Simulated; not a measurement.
# Sr2Ge2O6, a composed functional: a self-consistent calculation at fixed positions

Program: an electronic-structure code (development build), plane waves with its own PAW datasets. The cell is strained, with displaced atoms. It was generated, and needn't be a real material.

## Input

Lengths are in Å, energies in eV and positions fractional. Keys for the starting density, mixing and convergence are left out.

```yaml
crystal:
  lattice:
    - [3.804454, 0.055519, -3.693131]
    - [0.06828, 3.855172, 0.012761]
    - [3.92795, 0.081041, 3.816627]
  atoms:
    - { symbol: Sr, position: [0.999817, 0.017328, 0.98706] }
    - { symbol: Sr, position: [0.490216, 0.991276, 0.502745] }
    - { symbol: Ge, position: [0.983361, 0.51676, 0.529699] }
    - { symbol: Ge, position: [0.500927, 0.480842, 0.989873] }
    - { symbol: O, position: [0.248466, 0.511722, 0.764183] }
    - { symbol: O, position: [0.734328, 0.466046, 0.246403] }
    - { symbol: O, position: [0.992294, 0.030868, 0.521191] }
    - { symbol: O, position: [0.483659, 0.033582, 0.964235] }
    - { symbol: O, position: [0.248685, 0.509996, 0.246222] }
    - { symbol: O, position: [0.747696, 0.486428, 0.762056] }
kpoints:
  mp_grid: { grid: [4, 5, 4], shift: [0.5, 0.5, 0.0] }
magnetization:
  spin_polarized: false
scf:
  occupations: { method: fermi_dirac }
  lower_state_search: "off"
hamiltonian:
  pseudopotentials: { kind: paw }
  xc: { exchange: { pbe: 0.53, rpbe: 0.47 }, correlation: lyp }
basis:
  ecutwfc: 420
```

## Result

- Free energy: -19107.3377 eV per cell, -1910.7338 eV per atom (its zero depends on the PAW datasets)
- Energy extrapolated to zero smearing: -19107.3363 eV per cell
- Valence electrons: 84
- k-points at the start of the run: 40
- Spin: not polarised

Electrons near each atom are the smooth valence density's integral over a sphere (radii in Å: Sr 1.40, Ge 1.40, O 0.95). The spheres may overlap, only waves up to 11 Å⁻¹ are summed, and the values aren't ionic charges.

| Atom | Electrons |
|---|---|
| Sr 1 | 8.16 |
| Sr 2 | 8.12 |
| Ge 3 | 14.13 |
| Ge 4 | 14.84 |
| O 5 | 5.83 |
| O 6 | 5.75 |
| O 7 | 5.79 |
| O 8 | 5.86 |
| O 9 | 5.75 |
| O 10 | 5.93 |

Long-wave Fourier components of the smooth valence density, as its integral over the cell times exp(-iG·r), in electrons:

| h k l | d, Å | Re | Im |
|---|---|---|---|
| 0 0 1 | 5.473 | 1.30 | 5.62 |
| 1 0 0 | 5.299 | -0.58 | 0.47 |
| 1 0 1 | 3.863 | -19.2 | 0.17 |
| 0 1 0 | 3.853 | -19.5 | -3.41 |
| 1 0 -1 | 3.753 | -18.9 | -3.11 |
| 0 1 1 | 3.195 | -1.62 | -3.37 |
| 1 1 0 | 3.147 | 2.39 | 0.10 |
| 0 1 -1 | 3.108 | -0.83 | -2.75 |
| 1 -1 0 | 3.087 | -1.42 | -3.02 |
| 1 1 1 | 2.777 | 18.0 | 0.12 |
| 0 0 2 | 2.736 | 16.5 | 0.13 |
| 1 -1 -1 | 2.697 | 16.8 | -0.04 |
| 1 -1 1 | 2.681 | 17.9 | -2.09 |
| 1 1 -1 | 2.681 | 17.2 | 4.23 |

This state isn't known to be the ground state.
